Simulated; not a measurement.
# Ba4Ge2Ga2NSi, PBE: a self-consistent calculation at fixed positions

Program: an electronic-structure code (development build), plane waves with its own PAW datasets. The cell is a crystal's, with a point defect. It was generated, and needn't be a real material.

## Input

Lengths are in Å, energies in eV and positions fractional. Keys for the starting density, mixing and convergence are left out.

```yaml
crystal:
  lattice:
    - [7.669706, 0.015389, 0.087357]
    - [0.008937, 3.96426, 0.0244]
    - [-3.080967, 0.044685, 9.278678]
  atoms:
    - { symbol: Ba, position: [0.789045, 0.263592, 0.038235] }
    - { symbol: Ba, position: [0.202724, 0.761122, 0.968355] }
    - { symbol: Ba, position: [0.799221, 0.238168, 0.609001] }
    - { symbol: Ba, position: [0.186076, 0.734527, 0.39091] }
    - { symbol: Ge, position: [0.337774, 0.258675, 0.707768] }
    - { symbol: Ge, position: [0.670318, 0.751533, 0.292802] }
    - { symbol: Ga, position: [0.458907, 0.264813, 0.24617] }
    - { symbol: Ga, position: [0.540718, 0.739941, 0.759401] }
    - { symbol: "N", position: [0.183907, 0.252219, 0.186346] }
    - { symbol: Si, position: [0.815025, 0.748004, 0.828492] }
kpoints:
  mp_grid: { grid: [3, 5, 2], shift: [0.5, 0.0, 0.0] }
magnetization:
  spin_polarized: false
scf:
  occupations: { method: fermi_dirac }
  lower_state_search: "off"
hamiltonian:
  pseudopotentials: { kind: paw }
  xc: pbe
basis:
  ecutwfc: 420
```

## Result

- Free energy: -40976.1764 eV per cell, -4097.6176 eV per atom (its zero depends on the PAW datasets)
- Energy extrapolated to zero smearing: -40976.1131 eV per cell
- Valence electrons: 103
- k-points at the start of the run: 16
- Spin: not polarised

Electrons near each atom are the smooth valence density's integral over a sphere (radii in Å: Ba 1.40, Ge 1.40, Ga 1.40, N 1.02, Si 1.40). The spheres may overlap, only waves up to 11 Å⁻¹ are summed, and the values aren't ionic charges.

| Atom | Electrons |
|---|---|
| Ba 1 | 7.48 |
| Ba 2 | 7.43 |
| Ba 3 | 7.46 |
| Ba 4 | 7.37 |
| Ge 5 | 12.88 |
| Ge 6 | 12.86 |
| Ga 7 | 12.17 |
| Ga 8 | 12.50 |
| N 9 | 4.64 |
| Si 10 | 3.94 |

Long-wave Fourier components of the smooth valence density, as its integral over the cell times exp(-iG·r), in electrons:

| h k l | d, Å | Re | Im |
|---|---|---|---|
| 0 0 1 | 9.313 | 1.15 | -1.62 |
| 1 0 0 | 7.306 | -23.3 | -0.58 |
| 1 0 -1 | 6.849 | 1.02 | 1.18 |
| 1 0 1 | 5.050 | 7.01 | -2.16 |
| 0 0 2 | 4.656 | -33.3 | -0.72 |
| 1 0 -2 | 4.614 | 32.9 | 1.74 |
| 0 1 0 | 3.964 | -2.41 | -1.97 |
| 2 0 -1 | 3.819 | 15.0 | -2.88 |
| 0 1 1 | 3.663 | -0.49 | 0.03 |
| 2 0 0 | 3.653 | -12.4 | -2.18 |
| 0 1 -1 | 3.632 | 0.63 | -0.61 |
| 1 1 0 | 3.495 | -10.0 | 0.75 |
| 1 0 2 | 3.476 | 27.0 | 0.79 |
| 1 -1 0 | 3.473 | 13.4 | 0.70 |

This state isn't known to be the ground state.
